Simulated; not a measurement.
# Ga4Mn2Co2, r2SCAN: a self-consistent calculation at fixed positions

Program: an electronic-structure code (development build), plane waves with its own PAW datasets. The cell is strained, with displaced atoms. It was generated, and needn't be a real material.

## Input

Lengths are in Å, energies in eV and positions fractional. Keys for the starting density, mixing and convergence are left out.

```yaml
crystal:
  lattice:
    - [-6.051443, 3.036688, 2.971698]
    - [3.040832, -0.012043, 3.013962]
    - [3.017479, 3.008892, 0.01131]
  atoms:
    - { symbol: Ga, position: [0.109743, 0.408459, 0.380445] }
    - { symbol: Ga, position: [0.636063, 0.841914, 0.876927] }
    - { symbol: Ga, position: [0.342036, 0.085727, 0.100634] }
    - { symbol: Ga, position: [0.832387, 0.539014, 0.736092] }
    - { symbol: Mn, position: [0.248354, 0.770546, 0.758488] }
    - { symbol: Mn, position: [0.72636, 0.20409, 0.319851] }
    - { symbol: Co, position: [0.017437, 0.994606, 0.888071] }
    - { symbol: Co, position: [0.490858, 0.439158, 0.455458] }
kpoints:
  mp_grid: { grid: [3, 5, 5], shift: [0.0, 0.5, 0.0] }
magnetization:
  spin_polarized: false
scf:
  occupations: { method: fermi_dirac }
  lower_state_search: "off"
hamiltonian:
  pseudopotentials: { kind: paw }
  xc: r2scan
basis:
  ecutwfc: 500
```

## Result

- Free energy: -33228.5495 eV per cell, -4153.5687 eV per atom (its zero depends on the PAW datasets)
- Energy extrapolated to zero smearing: -33228.3608 eV per cell
- Valence electrons: 116
- k-points at the start of the run: 38
- Spin: not polarised

Electrons near each atom are the smooth valence density's integral over a sphere (radii in Å: Ga 1.40, Mn 1.40, Co 1.39). The spheres may overlap, only waves up to 11 Å⁻¹ are summed, and the values aren't ionic charges.

| Atom | Electrons |
|---|---|
| Ga 1 | 12.46 |
| Ga 2 | 12.42 |
| Ga 3 | 12.43 |
| Ga 4 | 12.39 |
| Mn 5 | 14.63 |
| Mn 6 | 14.76 |
| Co 7 | 17.10 |
| Co 8 | 16.70 |

Long-wave Fourier components of the smooth valence density, as its integral over the cell times exp(-iG·r), in electrons:

| h k l | d, Å | Re | Im |
|---|---|---|---|
| 1 0 0 | 6.955 | -1.22 | -1.03 |
| 1 -1 -1 | 3.649 | -0.42 | -11.1 |
| 0 1 0 | 3.636 | 1.80 | -4.09 |
| 0 0 1 | 3.632 | -0.03 | 10.4 |
| 1 -1 0 | 3.502 | 0.47 | -6.80 |
| 0 1 1 | 3.483 | 1.04 | 21.8 |
| 2 0 0 | 3.478 | -3.96 | -6.92 |
| 1 0 -1 | 3.466 | 9.61 | -15.8 |
| 2 -1 -1 | 3.027 | 4.76 | -17.2 |
| 1 0 1 | 3.019 | 7.92 | 8.62 |
| 1 1 0 | 3.001 | 11.4 | -3.23 |
| 2 -1 0 | 2.786 | -6.94 | 3.29 |
| 1 1 1 | 2.762 | 2.29 | -6.67 |
| 2 0 -1 | 2.752 | -0.76 | 5.04 |

This state isn't known to be the ground state.
